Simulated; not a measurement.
# EuSn2Si2, PBE: a self-consistent calculation at fixed positions

Program: an electronic-structure code (development build), plane waves with its own PAW datasets. The cell is a known structure type with other elements put in, then strained and with its atoms displaced. It was generated, and needn't be a real material.

## Input

Lengths are in Å, energies in eV and positions fractional. Keys for the starting density, mixing and convergence are left out.

```yaml
crystal:
  lattice:
    - [2.199489, 4.10556, 0.094474]
    - [-2.368629, 4.203213, 0.026184]
    - [0.108297, 0.110473, 7.139715]
  atoms:
    - { symbol: Eu, position: [0.986726, 0.018771, 0.972189] }
    - { symbol: Sn, position: [0.221016, 0.356125, 0.637076] }
    - { symbol: Sn, position: [0.656826, 0.669991, 0.356255] }
    - { symbol: Si, position: [0.201756, 0.394076, 0.310212] }
    - { symbol: Si, position: [0.706154, 0.611293, 0.748848] }
kpoints:
  mp_grid: { grid: [5, 5, 3], shift: [0.0, 0.5, 0.0] }
magnetization:
  spin_polarized: false
scf:
  occupations: { method: fermi_dirac }
  lower_state_search: "off"
hamiltonian:
  pseudopotentials: { kind: paw }
  xc: pbe
basis:
  ecutwfc: 420
```

## Result

- Free energy: -22076.4041 eV per cell, -4415.2808 eV per atom (its zero depends on the PAW datasets)
- Energy extrapolated to zero smearing: -22075.9430 eV per cell
- Valence electrons: 53
- k-points at the start of the run: 38
- Spin: not polarised

Electrons near each atom are the smooth valence density's integral over a sphere (radii in Å: Eu 1.40, Sn 1.40, Si 1.40). The spheres may overlap, only waves up to 11 Å⁻¹ are summed, and the values aren't ionic charges.

| Atom | Electrons |
|---|---|
| Eu 1 | 14.68 |
| Sn 2 | 12.66 |
| Sn 3 | 12.48 |
| Si 4 | 3.68 |
| Si 5 | 3.56 |

Long-wave Fourier components of the smooth valence density, as its integral over the cell times exp(-iG·r), in electrons:

| h k l | d, Å | Re | Im |
|---|---|---|---|
| 0 0 1 | 7.135 | -2.35 | 2.53 |
| 1 1 0 | 4.150 | -4.26 | -5.48 |
| 0 1 0 | 4.073 | -2.44 | -0.46 |
| 1 0 0 | 3.929 | 8.09 | -0.50 |
| 1 1 1 | 3.637 | 12.3 | 1.20 |
| 0 0 2 | 3.567 | 3.88 | 4.81 |
| 0 1 -1 | 3.556 | 7.50 | -2.18 |
| 1 1 -1 | 3.540 | 26.6 | 1.87 |
| 0 1 1 | 3.518 | 27.7 | -0.19 |
| 1 0 1 | 3.504 | 22.2 | 8.87 |
| 1 0 -1 | 3.383 | 2.55 | -3.66 |
| 1 1 2 | 2.748 | 20.8 | 6.95 |
| 0 1 -2 | 2.700 | 22.0 | -5.32 |
| 1 0 2 | 2.697 | -4.03 | -1.98 |

This state isn't known to be the ground state.
